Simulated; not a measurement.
# F6NaBiCs2, a composed functional: a self-consistent calculation at fixed positions

Program: an electronic-structure code (development build), plane waves with its own PAW datasets. The cell is a known structure type with other elements put in, at an estimated volume, with no exact symmetry. It was generated, and needn't be a real material.

## Input

Lengths are in Å, energies in eV and positions fractional. Keys for the starting density, mixing and convergence are left out.

```yaml
crystal:
  lattice:
    - [-0.01367872, 4.54836007, 4.56503593]
    - [4.56954841, -0.01374986, 4.56510707]
    - [4.55424154, 4.53312434, 0.00155599]
  atoms:
    - { symbol: F, position: [0.761678, 0.234391, 0.223602] }
    - { symbol: F, position: [0.216665, 0.747775, 0.256594] }
    - { symbol: F, position: [0.228377, 0.75955, 0.749207] }
    - { symbol: F, position: [0.749436, 0.238799, 0.779308] }
    - { symbol: F, position: [0.230756, 0.261568, 0.753173] }
    - { symbol: F, position: [0.774563, 0.760497, 0.231152] }
    - { symbol: Na, position: [0.511487, 0.509859, 0.505306] }
    - { symbol: Bi, position: [0.990342, 0.017681, 0.002075] }
    - { symbol: Cs, position: [0.261262, 0.239273, 0.238393] }
    - { symbol: Cs, position: [0.749447, 0.736724, 0.759201] }
kpoints:
  mp_grid: { grid: [4, 4, 4], shift: [0.0, 0.5, 0.5] }
magnetization:
  spin_polarized: false
scf:
  occupations: { method: gaussian, width: 0.0194 }
  lower_state_search: "off"
hamiltonian:
  pseudopotentials: { kind: paw }
  xc: { exchange: pbe, correlation: lda }
basis:
  ecutwfc: 420
```

## Result

- Free energy: -30376.6604 eV per cell, -3037.6660 eV per atom (its zero depends on the PAW datasets)
- Energy extrapolated to zero smearing: -30376.6604 eV per cell
- Valence electrons: 84
- k-points at the start of the run: 32
- Spin: not polarised

Electrons near each atom are the smooth valence density's integral over a sphere (radii in Å: F 0.96, Na 1.40, Bi 1.40, Cs 1.40). The spheres may overlap, only waves up to 11 Å⁻¹ are summed, and the values aren't ionic charges.

| Atom | Electrons |
|---|---|
| F 1 | 6.78 |
| F 2 | 6.73 |
| F 3 | 6.72 |
| F 4 | 6.75 |
| F 5 | 6.73 |
| F 6 | 6.74 |
| Na 7 | 8.31 |
| Bi 8 | 12.95 |
| Cs 9 | 6.72 |
| Cs 10 | 6.72 |

Long-wave Fourier components of the smooth valence density, as its integral over the cell times exp(-iG·r), in electrons:

| h k l | d, Å | Re | Im |
|---|---|---|---|
| 0 1 0 | 5.277 | 4.88 | -0.64 |
| 1 0 0 | 5.277 | 7.78 | 1.26 |
| 1 1 1 | 5.256 | 7.00 | 0.73 |
| 0 0 1 | 5.253 | 7.34 | 0.24 |
| 0 1 1 | 4.569 | 20.6 | -5.41 |
| 1 1 0 | 4.564 | 20.4 | 1.65 |
| 1 0 1 | 4.548 | 20.5 | 1.99 |
| 1 -1 0 | 3.233 | 10.7 | 0.31 |
| 1 2 1 | 3.230 | 10.5 | -1.80 |
| 1 0 -1 | 3.228 | 10.8 | 3.91 |
| 2 1 1 | 3.222 | 11.0 | -0.63 |
| 0 1 -1 | 3.221 | 10.8 | -1.74 |
| 1 1 2 | 3.213 | 11.1 | -3.10 |
| 0 2 1 | 2.759 | -3.02 | -0.93 |

This state isn't known to be the ground state.
